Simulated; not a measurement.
# NaRhRb2F6, PBE: a self-consistent calculation at fixed positions

Program: an electronic-structure code (development build), plane waves with its own PAW datasets. The cell is a slab in vacuum. It was generated, and needn't be a real material.

## Input

Lengths are in Å, energies in eV and positions fractional. Keys for the starting density, mixing and convergence are left out.

```yaml
crystal:
  lattice:
    - [6.069994, 0.0, 0.0]
    - [3.190392, 5.245919, 0.0]
    - [0.0, 0.0, 15.3131]
  atoms:
    - { symbol: Na, position: [0.711208, 0.680037, 0.192063] }
    - { symbol: Rh, position: [0.042445, 0.034464, 0.036703] }
    - { symbol: Rb, position: [0.378839, 0.358289, 0.118833] }
    - { symbol: Rb, position: [0.045532, 0.006891, 0.275623] }
    - { symbol: F, position: [0.530493, 0.508016, 0.281648] }
    - { symbol: F, position: [0.887037, 0.334642, 0.115866] }
    - { symbol: F, position: [0.892255, 0.856668, 0.108716] }
    - { symbol: F, position: [0.534567, 0.024115, 0.278294] }
    - { symbol: F, position: [0.351009, 0.876264, 0.116053] }
    - { symbol: F, position: [0.071209, 0.485924, 0.2841] }
kpoints:
  mp_grid: { grid: [4, 4, 1], shift: [0.0, 0.5, 0.0] }
magnetization:
  spin_polarized: false
scf:
  occupations: { method: fermi_dirac }
  lower_state_search: "off"
hamiltonian:
  pseudopotentials: { kind: paw }
  xc: pbe
basis:
  ecutwfc: 420
```

## Result

- Free energy: -19273.1631 eV per cell, -1927.3163 eV per atom (its zero depends on the PAW datasets)
- Energy extrapolated to zero smearing: -19272.9367 eV per cell
- Valence electrons: 86
- k-points at the start of the run: 8
- Spin: not polarised

Electrons near each atom are the smooth valence density's integral over a sphere (radii in Å: Na 1.40, Rh 1.40, Rb 1.40, F 0.96). The spheres may overlap, only waves up to 11 Å⁻¹ are summed, and the values aren't ionic charges.

| Atom | Electrons |
|---|---|
| Na 1 | 8.50 |
| Rh 2 | 16.01 |
| Rb 3 | 7.45 |
| Rb 4 | 7.45 |
| F 5 | 6.54 |
| F 6 | 6.67 |
| F 7 | 6.65 |
| F 8 | 6.54 |
| F 9 | 6.66 |
| F 10 | 6.52 |

Long-wave Fourier components of the smooth valence density, as its integral over the cell times exp(-iG·r), in electrons:

| h k l | d, Å | Re | Im |
|---|---|---|---|
| 0 0 1 | 15.313 | 35.7 | -60.8 |
| 0 0 2 | 7.657 | -15.3 | -30.0 |
| 1 1 0 | 5.321 | 8.31 | -10.4 |
| 0 1 0 | 5.246 | 11.7 | 1.50 |
| 1 0 0 | 5.186 | 12.4 | 0.44 |
| 0 0 3 | 5.104 | 3.35 | -4.95 |
| 1 1 1 | 5.026 | 6.07 | -6.66 |
| 1 1 -1 | 5.026 | 16.3 | -9.71 |
| 0 1 1 | 4.963 | 17.3 | -1.22 |
| 0 1 -1 | 4.963 | 10.3 | 0.06 |
| 1 0 1 | 4.912 | 17.1 | -2.56 |
| 1 0 -1 | 4.912 | 10.8 | 0.00 |
| 1 1 2 | 4.370 | 8.20 | -5.86 |
| 1 1 -2 | 4.370 | 21.6 | 0.64 |

This state isn't known to be the ground state.
